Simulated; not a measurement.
# Ga2Gd, PBEsol: a self-consistent calculation at fixed positions

Program: an electronic-structure code (development build), plane waves with its own PAW datasets. The cell is a known structure type with other elements put in, then strained and with its atoms displaced. It was generated, and needn't be a real material.

## Input

Lengths are in Å, energies in eV and positions fractional. Keys for the starting density, mixing and convergence are left out.

```yaml
crystal:
  lattice:
    - [4.24511, -0.049609, -0.132141]
    - [-2.165518, 3.975699, 0.119923]
    - [-0.124956, 0.058802, 4.116145]
  atoms:
    - { symbol: Ga, position: [0.325399, 0.742815, 0.510287] }
    - { symbol: Ga, position: [0.723257, 0.332277, 0.497724] }
    - { symbol: Gd, position: [0.058556, 0.004651, 0.036483], spin: 7.0 }
kpoints:
  mp_grid: { grid: [5, 5, 5], shift: [0.0, 0.0, 0.0] }
magnetization:
  spin_polarized: true
scf:
  occupations: { method: methfessel_paxton, width: 0.0267 }
  lower_state_search: "off"
hamiltonian:
  pseudopotentials: { kind: paw }
  xc: pbesol
basis:
  ecutwfc: 420
```

## Result

- Free energy: -16715.3661 eV per cell, -5571.7887 eV per atom (its zero depends on the PAW datasets)
- Energy extrapolated to zero smearing: -16715.3661 eV per cell
- Valence electrons: 44
- k-points at the start of the run: 63
- Spin: collinear
- Total spin moment of the cell: about 7.2 μB

Electrons near each atom are the smooth valence density's integral over a sphere (radii in Å: Ga 1.40, Gd 1.40). The spheres may overlap, only waves up to 11 Å⁻¹ are summed, and the values aren't ionic charges. The spin moments are the program's own, from other spheres that don't overlap.

| Atom | Electrons | Spin moment, μB |
|---|---|---|
| Ga 1 | 12.24 | 0.00 |
| Ga 2 | 12.17 | 0.00 |
| Gd 3 | 15.69 | 6.94 |

Long-wave Fourier components of the smooth valence density, as its integral over the cell times exp(-iG·r), in electrons:

| h k l | d, Å | Re | Im |
|---|---|---|---|
| 0 0 1 | 4.109 | -8.35 | -2.45 |
| 0 1 0 | 3.949 | 7.06 | 1.00 |
| 1 -1 0 | 3.768 | -5.16 | -5.51 |
| 1 0 0 | 3.702 | 5.03 | -3.43 |
| 0 1 1 | 2.886 | 13.8 | -3.66 |
| 1 -1 -1 | 2.875 | 24.8 | 0.54 |
| 0 1 -1 | 2.810 | 14.9 | 0.79 |
| 1 0 -1 | 2.808 | 14.5 | -1.97 |
| 1 0 1 | 2.696 | 13.6 | -6.30 |
| 1 -1 1 | 2.689 | 21.4 | -4.17 |
| 1 -2 0 | 2.258 | 18.4 | 1.31 |
| 1 1 0 | 2.215 | 20.7 | -8.55 |
| 2 -1 0 | 2.119 | 16.8 | -5.39 |
| 0 0 2 | 2.055 | 20.1 | -3.69 |

This state isn't known to be the ground state.
